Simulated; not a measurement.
# AgLaV2Zr2Si2, PBE: a self-consistent calculation at fixed positions

Program: an electronic-structure code (development build), plane waves with its own PAW datasets. The cell is a stack of two films. It was generated, and needn't be a real material.

## Input

Lengths are in Å, energies in eV and positions fractional. Keys for the starting density, mixing and convergence are left out.

```yaml
crystal:
  lattice:
    - [3.822688, -0.054005, -0.026515]
    - [-0.054005, 3.678208, -0.010674]
    - [-0.082764, -0.033318, 11.367551]
  atoms:
    - { symbol: Ag, position: [0.077984, 0.79094, 0.251102] }
    - { symbol: La, position: [0.560988, 0.239638, 0.077986] }
    - { symbol: V, position: [0.063128, 0.132516, 0.416596] }
    - { symbol: V, position: [0.557626, 0.615469, 0.426779] }
    - { symbol: Zr, position: [0.593402, 0.115367, 0.818728] }
    - { symbol: Zr, position: [0.057129, 0.634361, 0.650302] }
    - { symbol: Si, position: [0.571533, 0.15736, 0.580782] }
    - { symbol: Si, position: [0.100693, 0.599416, 0.881945] }
kpoints:
  mp_grid: { grid: [5, 5, 2], shift: [0.0, 0.5, 0.0] }
magnetization:
  spin_polarized: false
scf:
  occupations: { method: fermi_dirac }
  lower_state_search: "off"
hamiltonian:
  pseudopotentials: { kind: paw }
  xc: pbe
basis:
  ecutwfc: 420
```

## Result

- Free energy: -29306.5505 eV per cell, -3663.3188 eV per atom (its zero depends on the PAW datasets)
- Energy extrapolated to zero smearing: -29306.4299 eV per cell
- Valence electrons: 88
- k-points at the start of the run: 26
- Spin: not polarised

Electrons near each atom are the smooth valence density's integral over a sphere (radii in Å: Ag 1.40, La 1.40, V 1.40, Zr 1.40, Si 1.40). The spheres may overlap, only waves up to 11 Å⁻¹ are summed, and the values aren't ionic charges.

| Atom | Electrons |
|---|---|
| Ag 1 | 18.26 |
| La 2 | 8.25 |
| V 3 | 12.37 |
| V 4 | 12.22 |
| Zr 5 | 10.19 |
| Zr 6 | 10.12 |
| Si 7 | 3.72 |
| Si 8 | 3.48 |

Long-wave Fourier components of the smooth valence density, as its integral over the cell times exp(-iG·r), in electrons:

| h k l | d, Å | Re | Im |
|---|---|---|---|
| 0 0 1 | 11.367 | -15.7 | -11.2 |
| 0 0 2 | 5.683 | -7.35 | 11.0 |
| 1 0 0 | 3.821 | 8.16 | -3.88 |
| 0 0 3 | 3.789 | -2.34 | -6.62 |
| 0 1 0 | 3.677 | 3.37 | 7.92 |
| 1 0 -1 | 3.638 | -0.77 | 14.2 |
| 1 0 1 | 3.606 | -15.4 | -6.79 |
| 0 1 -1 | 3.505 | -6.19 | -3.94 |
| 0 1 1 | 3.492 | 14.6 | -10.5 |
| 1 0 -2 | 3.192 | -12.1 | 9.51 |
| 1 0 2 | 3.150 | -15.2 | 2.25 |
| 0 1 -2 | 3.096 | -8.93 | -19.2 |
| 0 1 2 | 3.079 | -2.42 | -8.17 |
| 0 0 4 | 2.842 | -1.77 | 8.16 |

This state isn't known to be the ground state.
